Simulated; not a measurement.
# PdTe2, LDA with spin-orbit coupling: a self-consistent calculation at fixed positions

Program: an electronic-structure code (development build), plane waves with its own PAW datasets. The cell matches entry 1539191 of the Crystallography Open Database, at 0.986 times its volume per atom.

## Input

Lengths are in Å, energies in eV and positions fractional. Keys for the starting density, mixing and convergence are left out.

```yaml
crystal:
  lattice:
    - [4.00948474, 0.0, 0.0]
    - [-2.00474237, 3.47231532, 0.0]
    - [0.0, 0.0, 5.09447441]
  atoms:
    - { symbol: Pd, position: [0.0, 0.0, 0.0], spin: 1, spin_axis: [0.0, 0.0, 1.0] }
    - { symbol: Te, position: [0.3333, 0.6667, 0.25] }
    - { symbol: Te, position: [0.6667, 0.3333, 0.75] }
kpoints:
  mp_grid: { grid: [5, 5, 4], shift: [0.0, 0.0, 0.0] }
magnetization:
  noncollinear: true
  spin_orbit: true
scf:
  occupations: { method: gaussian, width: 0.0101 }
hamiltonian:
  pseudopotentials: { kind: paw_fr }
  xc: lda
basis:
  ecutwfc: 420
```

## Result

- Free energy: -20507.2767 eV per cell, -6835.7589 eV per atom (its zero depends on the PAW datasets)
- Energy extrapolated to zero smearing: -20507.2766 eV per cell
- Valence electrons: 50
- k-points at the start of the run: 33
- Spin: spinor wavefunctions, with every site's spin moment under 0.01 μB

Electrons near each atom are the smooth valence density's integral over a sphere (radii in Å: Pd 1.40, Te 1.40). The spheres may overlap, only waves up to 11 Å⁻¹ are summed, and the values aren't ionic charges.

| Atom | Electrons |
|---|---|
| Pd 1 | 17.58 |
| Te 2 | 14.14 |
| Te 3 | 14.14 |

Long-wave Fourier components of the smooth valence density, as its integral over the cell times exp(-iG·r), in electrons:

| h k l | d, Å | Re | Im |
|---|---|---|---|
| 0 0 1 | 5.095 | 15.3 | 0.00 |
| 1 -1 0 | 3.472 | 2.39 | 0.00 |
| 0 1 0 | 3.472 | 2.40 | 0.00 |
| 1 0 0 | 3.472 | 2.40 | 0.00 |
| 1 -1 1 | 2.869 | 26.8 | 0.00 |
| 1 -1 -1 | 2.869 | -4.39 | 0.00 |
| 0 1 1 | 2.869 | 26.8 | 0.00 |
| 0 1 -1 | 2.869 | -4.40 | 0.00 |
| 1 0 1 | 2.869 | -4.40 | 0.00 |
| 1 0 -1 | 2.869 | 26.8 | 0.00 |
| 0 0 2 | 2.547 | -6.00 | 0.00 |
| 1 -1 2 | 2.054 | 13.8 | 0.00 |
| 1 -1 -2 | 2.054 | 13.9 | 0.00 |
| 0 1 2 | 2.054 | 13.8 | 0.00 |

This state isn't known to be the ground state.
